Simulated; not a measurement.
# Ti3FAg2B4, r2SCAN: a self-consistent calculation at fixed positions

Program: an electronic-structure code (development build), plane waves with its own PAW datasets. The cell is a crystal's, with a point defect. It was generated, and needn't be a real material.

## Input

Lengths are in Å, energies in eV and positions fractional. Keys for the starting density, mixing and convergence are left out.

```yaml
crystal:
  lattice:
    - [5.98867, 0.004586, 0.005454]
    - [0.004586, 5.994415, -0.008496]
    - [0.002949, -0.004594, 3.236108]
  atoms:
    - { symbol: Ti, position: [0.177197, 0.67847, 0.487316] }
    - { symbol: Ti, position: [0.30811, 0.18989, 0.505668] }
    - { symbol: F, position: [0.822097, 0.322069, 0.51035] }
    - { symbol: Ti, position: [0.674391, 0.823152, 0.500919] }
    - { symbol: Ag, position: [0.977774, 0.98917, 0.000119] }
    - { symbol: Ag, position: [0.507649, 0.493866, 0.989786] }
    - { symbol: B, position: [0.405998, 0.888779, 0.02683] }
    - { symbol: B, position: [0.109865, 0.394534, 0.029079] }
    - { symbol: B, position: [0.636779, 0.114648, 0.000652] }
    - { symbol: B, position: [0.887427, 0.596683, 0.011213] }
kpoints:
  mp_grid: { grid: [3, 3, 6], shift: [0.5, 0.5, 0.5] }
magnetization:
  spin_polarized: false
scf:
  occupations: { method: fermi_dirac }
  lower_state_search: "off"
hamiltonian:
  pseudopotentials: { kind: paw }
  xc: r2scan
total_charge: -2
basis:
  ecutwfc: 500
```

## Result

- Free energy: -24124.8410 eV per cell, -2412.4841 eV per atom (its zero depends on the PAW datasets)
- Energy extrapolated to zero smearing: -24124.7502 eV per cell
- Valence electrons: 95
- k-points at the start of the run: 27
- Spin: not polarised

Electrons near each atom are the smooth valence density's integral over a sphere (radii in Å: Ti 1.40, F 0.96, Ag 1.40, B 1.15). The spheres may overlap, only waves up to 11 Å⁻¹ are summed, and the values aren't ionic charges.

| Atom | Electrons |
|---|---|
| Ti 1 | 11.29 |
| Ti 2 | 11.20 |
| F 3 | 6.74 |
| Ti 4 | 11.40 |
| Ag 5 | 18.64 |
| Ag 6 | 18.59 |
| B 7 | 2.96 |
| B 8 | 2.95 |
| B 9 | 2.83 |
| B 10 | 2.89 |

Long-wave Fourier components of the smooth valence density, as its integral over the cell times exp(-iG·r), in electrons:

| h k l | d, Å | Re | Im |
|---|---|---|---|
| 0 1 0 | 5.994 | 0.79 | 3.48 |
| 1 0 0 | 5.989 | -1.03 | -0.19 |
| 1 1 0 | 4.240 | 16.6 | 5.05 |
| 1 -1 0 | 4.233 | 22.2 | 1.45 |
| 0 0 1 | 3.236 | 3.63 | 0.20 |
| 0 2 0 | 2.997 | 8.62 | 2.27 |
| 2 0 0 | 2.994 | 7.91 | -0.33 |
| 0 1 -1 | 2.851 | -1.48 | -0.49 |
| 1 0 1 | 2.849 | -0.69 | 3.22 |
| 1 0 -1 | 2.845 | 1.09 | 5.33 |
| 0 1 1 | 2.844 | 0.74 | -1.44 |
| 1 2 0 | 2.682 | -14.1 | 3.10 |
| 2 1 0 | 2.680 | 13.4 | 5.10 |
| 1 -2 0 | 2.679 | 14.9 | 4.83 |

This state isn't known to be the ground state.
